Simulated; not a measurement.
# Se8Ni4S, PBE +U: a self-consistent calculation at fixed positions

Program: an electronic-structure code (development build), plane waves with its own PAW datasets. The cell is a crystal's, with a point defect. It was generated, and needn't be a real material.

## Input

Lengths are in Å, energies in eV and positions fractional. Keys for the starting density, mixing and convergence are left out.

```yaml
crystal:
  lattice:
    - [5.836933, -0.017917, -0.078716]
    - [-0.017917, 5.843369, -0.05092]
    - [-0.078716, -0.05092, 5.757397]
  atoms:
    - { symbol: Se, position: [0.598666, 0.600149, 0.629433] }
    - { symbol: Se, position: [0.384683, 0.392114, 0.12615] }
    - { symbol: Se, position: [0.883003, 0.618005, 0.11726] }
    - { symbol: Se, position: [0.112329, 0.383695, 0.625956] }
    - { symbol: Se, position: [0.376948, 0.637282, 0.37958] }
    - { symbol: Se, position: [0.602304, 0.348435, 0.875082] }
    - { symbol: Se, position: [0.123495, 0.65273, 0.866122] }
    - { symbol: Se, position: [0.879834, 0.351433, 0.396139] }
    - { symbol: Ni, position: [0.026493, 0.240444, 0.995113], spin: 2.0 }
    - { symbol: Ni, position: [0.000142, 0.740024, 0.489783], spin: 2.0 }
    - { symbol: Ni, position: [0.516482, 0.250197, 0.511837], spin: 2.0 }
    - { symbol: Ni, position: [0.508435, 0.728805, 0.019268], spin: 2.0 }
    - { symbol: S, position: [0.701182, 0.025082, 0.199119] }
kpoints:
  mp_grid: { grid: [3, 3, 3], shift: [0.5, 0.5, 0.0] }
magnetization:
  spin_polarized: true
scf:
  occupations: { method: fermi_dirac, width: 0.1477 }
  lower_state_search: "off"
hamiltonian:
  pseudopotentials: { kind: paw }
  xc: pbe
  hubbard:
    projectors: all-electron-ortho-atomic
    sites: [{ species: Ni, l: d, u_eff: 2.54 }]
basis:
  ecutwfc: 420
```

## Result

- Free energy: -67980.6031 eV per cell, -5229.2772 eV per atom (its zero depends on the PAW datasets)
- Energy extrapolated to zero smearing: -67980.4033 eV per cell
- Valence electrons: 206
- k-points at the start of the run: 14
- Spin: collinear, with every site's spin moment under 0.01 μB

Electrons near each atom are the smooth valence density's integral over a sphere (radii in Å: Se 1.40, Ni 1.38, S 1.32). The spheres may overlap, only waves up to 11 Å⁻¹ are summed, and the values aren't ionic charges.

| Atom | Electrons |
|---|---|
| Se 1 | 16.55 |
| Se 2 | 16.53 |
| Se 3 | 15.97 |
| Se 4 | 16.58 |
| Se 5 | 16.50 |
| Se 6 | 16.39 |
| Se 7 | 16.10 |
| Se 8 | 16.40 |
| Ni 9 | 17.86 |
| Ni 10 | 18.05 |
| Ni 11 | 18.31 |
| Ni 12 | 18.46 |
| S 13 | 5.46 |

Long-wave Fourier components of the smooth valence density, as its integral over the cell times exp(-iG·r), in electrons:

| h k l | d, Å | Re | Im |
|---|---|---|---|
| 0 1 0 | 5.843 | -74.8 | -1.90 |
| 1 0 0 | 5.835 | -3.46 | 1.96 |
| 0 0 1 | 5.755 | 0.11 | -2.85 |
| 1 0 -1 | 4.154 | -6.08 | -3.37 |
| 1 -1 0 | 4.142 | -1.66 | 3.49 |
| 0 1 -1 | 4.137 | -1.71 | 6.40 |
| 1 1 0 | 4.115 | 8.75 | 6.73 |
| 0 1 1 | 4.064 | 7.42 | -2.59 |
| 1 0 1 | 4.043 | 2.33 | -0.77 |
| 1 1 -1 | 3.399 | -2.33 | -22.1 |
| 1 -1 -1 | 3.373 | 2.66 | 22.0 |
| 1 -1 1 | 3.351 | 17.5 | 21.2 |
| 1 1 1 | 3.299 | -4.04 | -18.6 |
| 0 2 0 | 2.921 | -55.2 | -7.58 |

This state isn't known to be the ground state.
